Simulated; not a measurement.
# Pt4Si2Mg2S8, a composed functional: a self-consistent calculation at fixed positions

Program: an electronic-structure code (development build), plane waves with its own PAW datasets. The cell is a known structure type with other elements put in, at an estimated volume. It was generated, and needn't be a real material.

## Input

Lengths are in Å, energies in eV and positions fractional. Keys for the starting density, mixing and convergence are left out.

```yaml
crystal:
  lattice:
    - [7.684005, 0.0, 0.0]
    - [0.0, 6.551165, 0.0]
    - [0.0, 0.0, 6.277862]
  atoms:
    - { symbol: Pt, position: [0.25258, 0.17753, 0.4935] }
    - { symbol: Pt, position: [0.24742, 0.82247, 0.9935] }
    - { symbol: Pt, position: [0.74742, 0.17753, 0.4935] }
    - { symbol: Pt, position: [0.75258, 0.82247, 0.9935] }
    - { symbol: Si, position: [0.0, 0.3227, 0.0001] }
    - { symbol: Si, position: [0.5, 0.6773, 0.5001] }
    - { symbol: Mg, position: [0.0, 0.6544, 0.5008] }
    - { symbol: Mg, position: [0.5, 0.3456, 0.0008] }
    - { symbol: S, position: [0.2286, 0.1643, 0.121] }
    - { symbol: S, position: [0.2714, 0.8357, 0.621] }
    - { symbol: S, position: [0.7714, 0.1643, 0.121] }
    - { symbol: S, position: [0.7286, 0.8357, 0.621] }
    - { symbol: S, position: [0.0, 0.3083, 0.6574] }
    - { symbol: S, position: [0.5, 0.6917, 0.1574] }
    - { symbol: S, position: [0.0, 0.6368, 0.1078] }
    - { symbol: S, position: [0.5, 0.3632, 0.6078] }
kpoints:
  mp_grid: { grid: [3, 3, 3], shift: [0.0, 0.5, 0.0] }
magnetization:
  spin_polarized: false
scf:
  occupations: { method: methfessel_paxton, width: 0.2987 }
  lower_state_search: "off"
hamiltonian:
  pseudopotentials: { kind: paw }
  xc: { exchange: r2scan, correlation: pbesol }
basis:
  ecutwfc: 500
```

## Result

- Free energy: -62616.9254 eV per cell, -3913.5578 eV per atom (its zero depends on the PAW datasets)
- Energy extrapolated to zero smearing: -62616.9126 eV per cell
- Valence electrons: 148
- k-points at the start of the run: 8
- Spin: not polarised

Electrons near each atom are the smooth valence density's integral over a sphere (radii in Å: Pt 1.40, Si 1.40, Mg 1.40, S 1.32). The spheres may overlap, only waves up to 11 Å⁻¹ are summed, and the values aren't ionic charges.

| Atom | Electrons |
|---|---|
| Pt 1 | 17.13 |
| Pt 2 | 17.13 |
| Pt 3 | 17.13 |
| Pt 4 | 17.13 |
| Si 5 | 3.90 |
| Si 6 | 3.90 |
| Mg 7 | 8.96 |
| Mg 8 | 8.96 |
| S 9 | 5.65 |
| S 10 | 5.65 |
| S 11 | 5.65 |
| S 12 | 5.65 |
| S 13 | 5.68 |
| S 14 | 5.68 |
| S 15 | 5.65 |
| S 16 | 5.65 |

Long-wave Fourier components of the smooth valence density, as its integral over the cell times exp(-iG·r), in electrons:

| h k l | d, Å | Re | Im |
|---|---|---|---|
| 0 1 0 | 6.551 | 15.6 | 0.00 |
| 1 1 0 | 4.985 | 0.00 | 6.81 |
| 1 -1 0 | 4.985 | 0.00 | -6.81 |
| 1 0 1 | 4.862 | -7.39 | 0.32 |
| 1 0 -1 | 4.862 | -7.39 | -0.32 |
| 0 1 1 | 4.533 | -1.57 | 32.6 |
| 0 1 -1 | 4.533 | 1.57 | 32.6 |
| 1 1 1 | 3.904 | 6.16 | 0.05 |
| 1 1 -1 | 3.904 | 6.16 | -0.05 |
| 1 -1 1 | 3.904 | 6.16 | 0.05 |
| 1 -1 -1 | 3.904 | 6.16 | -0.05 |
| 2 0 0 | 3.842 | -33.2 | 0.00 |
| 2 1 0 | 3.314 | -42.3 | 0.00 |
| 2 -1 0 | 3.314 | -42.3 | 0.00 |

This state isn't known to be the ground state.
